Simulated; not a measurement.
# Y2O2Br2, PBE: a self-consistent calculation at fixed positions

Program: an electronic-structure code (development build), plane waves with its own PAW datasets. The cell is a known structure type with other elements put in, then strained and with its atoms displaced. It was generated, and needn't be a real material.

## Input

Lengths are in Å, energies in eV and positions fractional. Keys for the starting density, mixing and convergence are left out.

```yaml
crystal:
  lattice:
    - [3.963238, 0.010278, 0.010327]
    - [0.010278, 4.001835, 0.005785]
    - [0.017455, 0.009778, 6.75575]
  atoms:
    - { symbol: "Y", position: [0.984925, 0.478291, 0.158224] }
    - { symbol: "Y", position: [0.508696, 0.014855, 0.821925] }
    - { symbol: O, position: [0.982736, 0.022437, 0.023044] }
    - { symbol: O, position: [0.488626, 0.507154, 0.00244] }
    - { symbol: Br, position: [0.995083, 0.487134, 0.649859] }
    - { symbol: Br, position: [0.507001, 0.99865, 0.36093] }
kpoints:
  mp_grid: { grid: [5, 5, 3], shift: [0.5, 0.0, 0.0] }
magnetization:
  spin_polarized: false
scf:
  occupations: { method: fermi_dirac }
  lower_state_search: "off"
hamiltonian:
  pseudopotentials: { kind: paw }
  xc: pbe
basis:
  ecutwfc: 420
```

## Result

- Free energy: -14410.1591 eV per cell, -2401.6932 eV per atom (its zero depends on the PAW datasets)
- Energy extrapolated to zero smearing: -14410.1591 eV per cell
- Valence electrons: 48
- k-points at the start of the run: 38
- Spin: not polarised

Electrons near each atom are the smooth valence density's integral over a sphere (radii in Å: Y 1.40, O 0.95, Br 1.40). The spheres may overlap, only waves up to 11 Å⁻¹ are summed, and the values aren't ionic charges.

| Atom | Electrons |
|---|---|
| Y 1 | 9.10 |
| Y 2 | 8.84 |
| O 3 | 5.75 |
| O 4 | 5.73 |
| Br 5 | 6.20 |
| Br 6 | 6.19 |

Long-wave Fourier components of the smooth valence density, as its integral over the cell times exp(-iG·r), in electrons:

| h k l | d, Å | Re | Im |
|---|---|---|---|
| 0 0 1 | 6.756 | 13.2 | -0.17 |
| 0 1 0 | 4.002 | -0.01 | -2.41 |
| 1 0 0 | 3.963 | -0.03 | 1.54 |
| 0 1 1 | 3.447 | -0.99 | 3.07 |
| 0 1 -1 | 3.439 | -0.97 | -5.10 |
| 1 0 1 | 3.426 | 1.10 | -4.93 |
| 1 0 -1 | 3.411 | 0.52 | 5.86 |
| 0 0 2 | 3.378 | 1.92 | -2.20 |
| 1 1 0 | 2.823 | -5.90 | -0.62 |
| 1 -1 0 | 2.809 | -6.17 | 1.86 |
| 1 1 1 | 2.610 | 5.37 | -1.27 |
| 1 1 -1 | 2.600 | 7.74 | 0.85 |
| 1 -1 1 | 2.595 | 6.75 | 0.40 |
| 1 -1 -1 | 2.592 | 5.84 | 2.38 |

This state isn't known to be the ground state.
